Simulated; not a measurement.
# K4O4Ag4, a composed functional: a self-consistent calculation at fixed positions

Program: an electronic-structure code (development build), plane waves with its own PAW datasets. The cell is strained, with displaced atoms. It was generated, and needn't be a real material.

## Input

Lengths are in Å, energies in eV and positions fractional. Keys for the starting density, mixing and convergence are left out.

```yaml
crystal:
  lattice:
    - [-0.021459, 0.08074, 5.248718]
    - [4.882617, -4.997172, 2.531517]
    - [4.72125, 4.814346, -2.570505]
  atoms:
    - { symbol: K, position: [0.777285, 0.188683, 0.201078] }
    - { symbol: K, position: [0.039042, 0.185352, 0.829707] }
    - { symbol: K, position: [0.769547, 0.810137, 0.846709] }
    - { symbol: K, position: [0.439262, 0.813257, 0.179512] }
    - { symbol: O, position: [0.213998, 0.195708, 0.199431] }
    - { symbol: O, position: [0.521578, 0.178515, 0.812575] }
    - { symbol: O, position: [0.256362, 0.773353, 0.802889] }
    - { symbol: O, position: [0.957487, 0.795039, 0.195902] }
    - { symbol: Ag, position: [0.392664, 0.208347, 0.500695] }
    - { symbol: Ag, position: [0.420158, 0.49772, 0.830014] }
    - { symbol: Ag, position: [0.070026, 0.782921, 0.491278] }
    - { symbol: Ag, position: [0.087024, 0.499418, 0.199048] }
kpoints:
  mp_grid: { grid: [4, 3, 3], shift: [0.5, 0.0, 0.0] }
magnetization:
  spin_polarized: false
scf:
  occupations: { method: fermi_dirac }
  lower_state_search: "off"
hamiltonian:
  pseudopotentials: { kind: paw }
  xc: { exchange: r2scan, correlation: pbesol }
basis:
  ecutwfc: 500
```

## Result

- Free energy: -38911.8881 eV per cell, -3242.6573 eV per atom (its zero depends on the PAW datasets)
- Energy extrapolated to zero smearing: -38911.8881 eV per cell
- Valence electrons: 136
- k-points at the start of the run: 18
- Spin: not polarised

Electrons near each atom are the smooth valence density's integral over a sphere (radii in Å: K 1.40, O 0.95, Ag 1.40). The spheres may overlap, only waves up to 11 Å⁻¹ are summed, and the values aren't ionic charges.

| Atom | Electrons |
|---|---|
| K 1 | 7.96 |
| K 2 | 7.92 |
| K 3 | 7.96 |
| K 4 | 7.92 |
| O 5 | 5.67 |
| O 6 | 5.60 |
| O 7 | 5.68 |
| O 8 | 5.69 |
| Ag 9 | 18.16 |
| Ag 10 | 18.21 |
| Ag 11 | 18.21 |
| Ag 12 | 18.16 |

Long-wave Fourier components of the smooth valence density, as the integral over the cell of the density times exp(-iG·r), in electrons:

| h k l | d, Å | Re | Im |
|---|---|---|---|
| 0 1 0 | 7.018 | -7.73 | 0.55 |
| 0 0 1 | 6.761 | 1.03 | -3.47 |
| 0 1 -1 | 4.942 | -13.8 | 0.73 |
| 0 1 1 | 4.799 | -12.6 | 1.49 |
| 1 0 0 | 4.693 | 4.70 | -32.0 |
| 1 0 -1 | 4.618 | -2.41 | 37.9 |
| 1 1 0 | 4.590 | -2.23 | 35.9 |
| 1 1 -1 | 4.578 | 5.82 | -38.8 |
| 0 2 0 | 3.509 | -29.2 | -3.93 |
| 1 -1 0 | 3.451 | 2.77 | -8.83 |
| 1 -1 -1 | 3.397 | -0.48 | 10.1 |
| 0 0 2 | 3.380 | -19.1 | 7.67 |
| 1 0 1 | 3.377 | -3.32 | -13.5 |
| 1 2 -1 | 3.349 | 3.71 | -6.62 |

This state isn't known to be the ground state.
